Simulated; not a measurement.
# FeTiO3, HSE06: a self-consistent calculation at fixed positions

Program: an electronic-structure code (development build), plane waves with its own PAW datasets. The cell is a known structure type with other elements put in, at an estimated volume. It was generated, and needn't be a real material.

## Input

Lengths are in Å, energies in eV and positions fractional. Keys for the starting density, mixing and convergence are left out.

```yaml
crystal:
  lattice:
    - [3.47946432, 0.0, 0.0]
    - [0.0, 3.47946432, 0.0]
    - [0.0, 0.0, 3.47946432]
  atoms:
    - { symbol: Fe, position: [0.0, 0.0, 0.0], spin: 4.0 }
    - { symbol: Ti, position: [0.5, 0.5, 0.5], spin: 1.0 }
    - { symbol: O, position: [0.5, 0.5, 0.0] }
    - { symbol: O, position: [0.0, 0.5, 0.5] }
    - { symbol: O, position: [0.5, 0.0, 0.5] }
kpoints:
  mp_grid: { grid: [5, 5, 5], shift: [0, 0, 0] }
magnetization:
  spin_polarized: true
scf:
  occupations: { method: fermi_dirac }
hamiltonian:
  pseudopotentials: { kind: paw }
  xc: hse06
basis:
  ecutwfc: 420
```

## Result

- Free energy: -8679.6289 eV per cell, -1735.9258 eV per atom (its zero depends on the PAW datasets)
- Energy extrapolated to zero smearing: -8679.6289 eV per cell
- Valence electrons: 46
- k-points at the start of the run: 10
- Spin: collinear
- Total spin moment of the cell: about 4.0 μB

Electrons near each atom are the smooth valence density's integral over a sphere (radii in Å: Fe 1.40, Ti 1.40, O 0.95). The spheres may overlap, only waves up to 11 Å⁻¹ are summed, and the values aren't ionic charges. The spin moments are the program's own, from other spheres that don't overlap.

| Atom | Electrons | Spin moment, μB |
|---|---|---|
| Fe 1 | 14.82 | 3.67 |
| Ti 2 | 15.10 | 0.00 |
| O 3 | 6.04 | 0.06 |
| O 4 | 6.04 | 0.06 |
| O 5 | 6.03 | 0.07 |

Long-wave Fourier components of the smooth valence density, as its integral over the cell times exp(-iG·r), in electrons:

| h k l | d, Å | Re | Im |
|---|---|---|---|
| 0 0 1 | 3.479 | -0.88 | 0.00 |
| 0 1 0 | 3.479 | -0.77 | 0.00 |
| 1 0 0 | 3.479 | -0.88 | 0.00 |
| 0 1 1 | 2.460 | 12.2 | 0.00 |
| 0 1 -1 | 2.460 | 12.2 | 0.00 |
| 1 0 1 | 2.460 | 12.0 | 0.00 |
| 1 0 -1 | 2.460 | 12.0 | 0.00 |
| 1 1 0 | 2.460 | 12.2 | 0.00 |
| 1 -1 0 | 2.460 | 12.2 | 0.00 |
| 1 1 1 | 2.009 | 13.1 | 0.00 |
| 1 1 -1 | 2.009 | 13.1 | 0.00 |
| 1 -1 1 | 2.009 | 13.1 | 0.00 |
| 1 -1 -1 | 2.009 | 13.1 | 0.00 |
| 0 0 2 | 1.740 | 18.8 | 0.00 |

This state isn't known to be the ground state. A hybrid can settle in a wrong state on a partly filled d or f shell, so these values are doubtful.
